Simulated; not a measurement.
# Sr2Ge2O6, a composed functional: a self-consistent calculation at fixed positions

Program: an electronic-structure code (development build), plane waves with its own PAW datasets. The cell is a known structure type with other elements put in, at an estimated volume, with no exact symmetry. It was generated, and needn't be a real material.

## Input

Lengths are in Å, energies in eV and positions fractional. Keys for the starting density, mixing and convergence are left out.

```yaml
crystal:
  lattice:
    - [3.82778389, 0.05585946, -3.71577823]
    - [0.06869871, 3.8788129, 0.01283925]
    - [3.9520372, 0.08153796, 3.84003154]
  atoms:
    - { symbol: Sr, position: [0.999817, 0.017328, 0.98706] }
    - { symbol: Sr, position: [0.490216, 0.991276, 0.502745] }
    - { symbol: Ge, position: [0.983361, 0.51676, 0.529699] }
    - { symbol: Ge, position: [0.500927, 0.480842, 0.989873] }
    - { symbol: O, position: [0.248466, 0.511722, 0.764183] }
    - { symbol: O, position: [0.734328, 0.466046, 0.246403] }
    - { symbol: O, position: [0.992294, 0.030868, 0.521191] }
    - { symbol: O, position: [0.483659, 0.033582, 0.964235] }
    - { symbol: O, position: [0.248685, 0.509996, 0.246222] }
    - { symbol: O, position: [0.747696, 0.486428, 0.762056] }
kpoints:
  mp_grid: { grid: [4, 5, 3], shift: [0.5, 0.5, 0.5] }
magnetization:
  spin_polarized: false
scf:
  occupations: { method: methfessel_paxton, width: 0.0379 }
  lower_state_search: "off"
hamiltonian:
  pseudopotentials: { kind: paw }
  xc:
    exchange: { pbe: { weight: 1.0, kappa: 0.489, mu: 0.1255 } }
    correlation: pbesol
basis:
  ecutwfc: 420
```

## Result

- Free energy: -18853.8511 eV per cell, -1885.3851 eV per atom (its zero depends on the PAW datasets)
- Energy extrapolated to zero smearing: -18853.8511 eV per cell
- Valence electrons: 84
- k-points at the start of the run: 30
- Spin: not polarised

Electrons near each atom are the smooth valence density's integral over a sphere (radii in Å: Sr 1.40, Ge 1.40, O 0.95). The spheres may overlap, only waves up to 11 Å⁻¹ are summed, and the values aren't ionic charges.

| Atom | Electrons |
|---|---|
| Sr 1 | 8.15 |
| Sr 2 | 8.11 |
| Ge 3 | 14.06 |
| Ge 4 | 14.75 |
| O 5 | 5.76 |
| O 6 | 5.68 |
| O 7 | 5.72 |
| O 8 | 5.78 |
| O 9 | 5.67 |
| O 10 | 5.86 |

Long-wave Fourier components of the smooth valence density, as its integral over the cell times exp(-iG·r), in electrons:

| h k l | d, Å | Re | Im |
|---|---|---|---|
| 0 0 1 | 5.506 | 1.30 | 5.63 |
| 1 0 0 | 5.332 | -0.58 | 0.48 |
| 1 0 1 | 3.887 | -19.2 | 0.18 |
| 0 1 0 | 3.877 | -19.4 | -3.40 |
| 1 0 -1 | 3.776 | -18.9 | -3.12 |
| 0 1 1 | 3.215 | -1.61 | -3.40 |
| 1 1 0 | 3.166 | 2.38 | 0.10 |
| 0 1 -1 | 3.127 | -0.83 | -2.75 |
| 1 -1 0 | 3.106 | -1.41 | -3.03 |
| 1 1 1 | 2.794 | 18.2 | 0.12 |
| 0 0 2 | 2.753 | 16.6 | 0.11 |
| 1 -1 -1 | 2.713 | 16.9 | -0.02 |
| 1 -1 1 | 2.698 | 18.0 | -2.07 |
| 1 1 -1 | 2.697 | 17.4 | 4.22 |

This state isn't known to be the ground state.
